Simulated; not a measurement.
# Sn2Cd2S8Li4, PBE: a self-consistent calculation at fixed positions

Program: an electronic-structure code (development build), plane waves with its own PAW datasets. The cell is a slab in vacuum. It was generated, and needn't be a real material.

## Input

Lengths are in Å, energies in eV and positions fractional. Keys for the starting density, mixing and convergence are left out.

```yaml
crystal:
  lattice:
    - [7.797845, 0.0, 0.0]
    - [0.064545, 7.023129, 0.0]
    - [0.0, 0.0, 18.508362]
  atoms:
    - { symbol: Sn, position: [0.486719, 0.133193, 0.279251] }
    - { symbol: Sn, position: [0.005325, 0.816239, 0.10867] }
    - { symbol: Cd, position: [0.498402, 0.810771, 0.105306] }
    - { symbol: Cd, position: [0.009864, 0.123857, 0.278554] }
    - { symbol: S, position: [0.497306, 0.172736, 0.064354] }
    - { symbol: S, position: [0.008247, 0.785172, 0.233736] }
    - { symbol: S, position: [0.494889, 0.817444, 0.245669] }
    - { symbol: S, position: [0.99525, 0.13762, 0.071052] }
    - { symbol: S, position: [0.260497, 0.307593, 0.228142] }
    - { symbol: S, position: [0.245894, 0.656524, 0.06136] }
    - { symbol: S, position: [0.743371, 0.298954, 0.225785] }
    - { symbol: S, position: [0.760933, 0.655198, 0.063321] }
    - { symbol: Li, position: [0.252187, 0.331224, 0.10745] }
    - { symbol: Li, position: [0.244165, 0.644621, 0.282594] }
    - { symbol: Li, position: [0.761677, 0.313612, 0.106148] }
    - { symbol: Li, position: [0.73831, 0.634842, 0.278852] }
kpoints:
  mp_grid: { grid: [3, 3, 1], shift: [0.0, 0.5, 0.0] }
magnetization:
  spin_polarized: false
scf:
  occupations: { method: fermi_dirac }
  lower_state_search: "off"
hamiltonian:
  pseudopotentials: { kind: paw }
  xc: pbe
basis:
  ecutwfc: 420
```

## Result

- Free energy: -36600.4322 eV per cell, -2287.5270 eV per atom (its zero depends on the PAW datasets)
- Energy extrapolated to zero smearing: -36600.2715 eV per cell
- Valence electrons: 128
- k-points at the start of the run: 5
- Spin: not polarised

Electrons near each atom are the smooth valence density's integral over a sphere (radii in Å: Sn 1.40, Cd 1.40, S 1.32, Li 1.40). The spheres may overlap, only waves up to 11 Å⁻¹ are summed, and the values aren't ionic charges.

| Atom | Electrons |
|---|---|
| Sn 1 | 12.38 |
| Sn 2 | 12.51 |
| Cd 3 | 18.81 |
| Cd 4 | 18.67 |
| S 5 | 5.10 |
| S 6 | 5.46 |
| S 7 | 5.44 |
| S 8 | 5.27 |
| S 9 | 5.39 |
| S 10 | 5.38 |
| S 11 | 5.29 |
| S 12 | 5.33 |
| Li 13 | 3.01 |
| Li 14 | 2.77 |
| Li 15 | 3.08 |
| Li 16 | 2.64 |

Long-wave Fourier components of the smooth valence density, as its integral over the cell times exp(-iG·r), in electrons:

| h k l | d, Å | Re | Im |
|---|---|---|---|
| 0 0 1 | 18.508 | 48.1 | -95.7 |
| 0 0 2 | 9.254 | -32.8 | -43.9 |
| 1 0 0 | 7.798 | -0.20 | -3.16 |
| 1 0 1 | 7.186 | -7.87 | -2.04 |
| 1 0 -1 | 7.186 | -2.19 | 2.18 |
| 0 1 0 | 7.023 | 27.5 | 5.45 |
| 0 1 1 | 6.566 | 0.53 | -2.66 |
| 0 1 -1 | 6.566 | 7.09 | 44.2 |
| 0 0 3 | 6.170 | 3.88 | -1.43 |
| 1 0 2 | 5.963 | -6.35 | 8.41 |
| 1 0 -2 | 5.963 | -7.34 | -4.03 |
| 0 1 2 | 5.595 | 12.0 | 18.8 |
| 0 1 -2 | 5.595 | -40.2 | 23.6 |
| 1 1 0 | 5.242 | 2.46 | -9.14 |

This state isn't known to be the ground state.
